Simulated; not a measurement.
# O4Na2V2, PBE with spin-orbit coupling: a self-consistent calculation at fixed positions

Program: an electronic-structure code (development build), plane waves with its own PAW datasets. The cell is a known structure type with other elements put in, at an estimated volume. It was generated, and needn't be a real material.

## Input

Lengths are in Å, energies in eV and positions fractional. Keys for the starting density, mixing and convergence are left out.

```yaml
crystal:
  lattice:
    - [4.833501, 0.0, 0.0]
    - [0.0, 2.889968, 0.0]
    - [0.0, 0.0, 6.394003]
  atoms:
    - { symbol: O, position: [0.25, 0.75, 0.875] }
    - { symbol: O, position: [0.75, 0.25, 0.125] }
    - { symbol: Na, position: [0.25, 0.25, 0.125] }
    - { symbol: Na, position: [0.75, 0.75, 0.875] }
    - { symbol: V, position: [0.25, 0.25, 0.625], spin: 2, spin_axis: [1.0, 0.0, 0.0] }
    - { symbol: V, position: [0.75, 0.75, 0.375], spin: 2, spin_axis: [-0.5, 0.86602, 0.0] }
    - { symbol: O, position: [0.25, 0.75, 0.375] }
    - { symbol: O, position: [0.75, 0.25, 0.625] }
kpoints:
  mp_grid: { grid: [4, 6, 3], shift: [0.0, 0.5, 0.5] }
magnetization:
  noncollinear: true
  spin_orbit: true
scf:
  occupations: { method: gaussian, width: 0.0101 }
hamiltonian:
  pseudopotentials: { kind: paw_fr }
  xc: pbe
basis:
  ecutwfc: 420
```

## Result

- Free energy: -11071.0212 eV per cell, -1383.8776 eV per atom (its zero depends on the PAW datasets)
- Energy extrapolated to zero smearing: -11071.0212 eV per cell
- Valence electrons: 68
- k-points at the start of the run: 48
- Spin: spinor wavefunctions
- Total spin moment of the cell: about (0.0, 0.0, 0.0) μB

Electrons near each atom are the smooth valence density's integral over a sphere (radii in Å: O 0.95, Na 1.40, V 1.40). The spheres may overlap, only waves up to 11 Å⁻¹ are summed, and the values aren't ionic charges. The spin moments are the program's own, under a smooth weight round each atom that overlaps its neighbours', so an atom can show some of a neighbour's spin and they needn't add up to the total.

| Atom | Electrons | Spin moment (x, y, z), μB |
|---|---|---|
| O 1 | 5.60 | 0.01, -0.06, 0.00 |
| O 2 | 5.60 | 0.00, 0.06, 0.00 |
| Na 3 | 8.83 | 0.00, 0.01, 0.00 |
| Na 4 | 8.83 | 0.00, -0.01, 0.00 |
| V 5 | 12.00 | 0.14, -1.60, 0.00 |
| V 6 | 12.00 | -0.12, 1.61, 0.00 |
| O 7 | 5.62 | 0.00, -0.04, 0.00 |
| O 8 | 5.62 | 0.00, 0.04, 0.00 |

Long-wave Fourier components of the smooth valence density, as the integral over the cell of the density times exp(-iG·r), in electrons:

| h k l | d, Å | Re | Im |
|---|---|---|---|
| 0 0 1 | 6.394 | -4.41 | 0.00 |
| 1 0 1 | 3.856 | 3.22 | 0.00 |
| 1 0 -1 | 3.856 | -3.22 | 0.00 |
| 1 0 2 | 2.667 | -11.3 | 0.00 |
| 1 0 -2 | 2.667 | 11.3 | 0.00 |
| 0 1 1 | 2.634 | 1.52 | 0.00 |
| 0 1 -1 | 2.634 | -1.52 | 0.00 |
| 1 1 0 | 2.480 | -11.0 | 0.00 |
| 1 -1 0 | 2.480 | 11.0 | 0.00 |
| 2 0 0 | 2.417 | -41.1 | 0.00 |
| 1 1 1 | 2.312 | 1.14 | 0.00 |
| 1 1 -1 | 2.312 | 1.14 | 0.00 |
| 1 -1 1 | 2.312 | -1.14 | 0.00 |
| 1 -1 -1 | 2.312 | -1.14 | 0.00 |

This state isn't known to be the ground state.
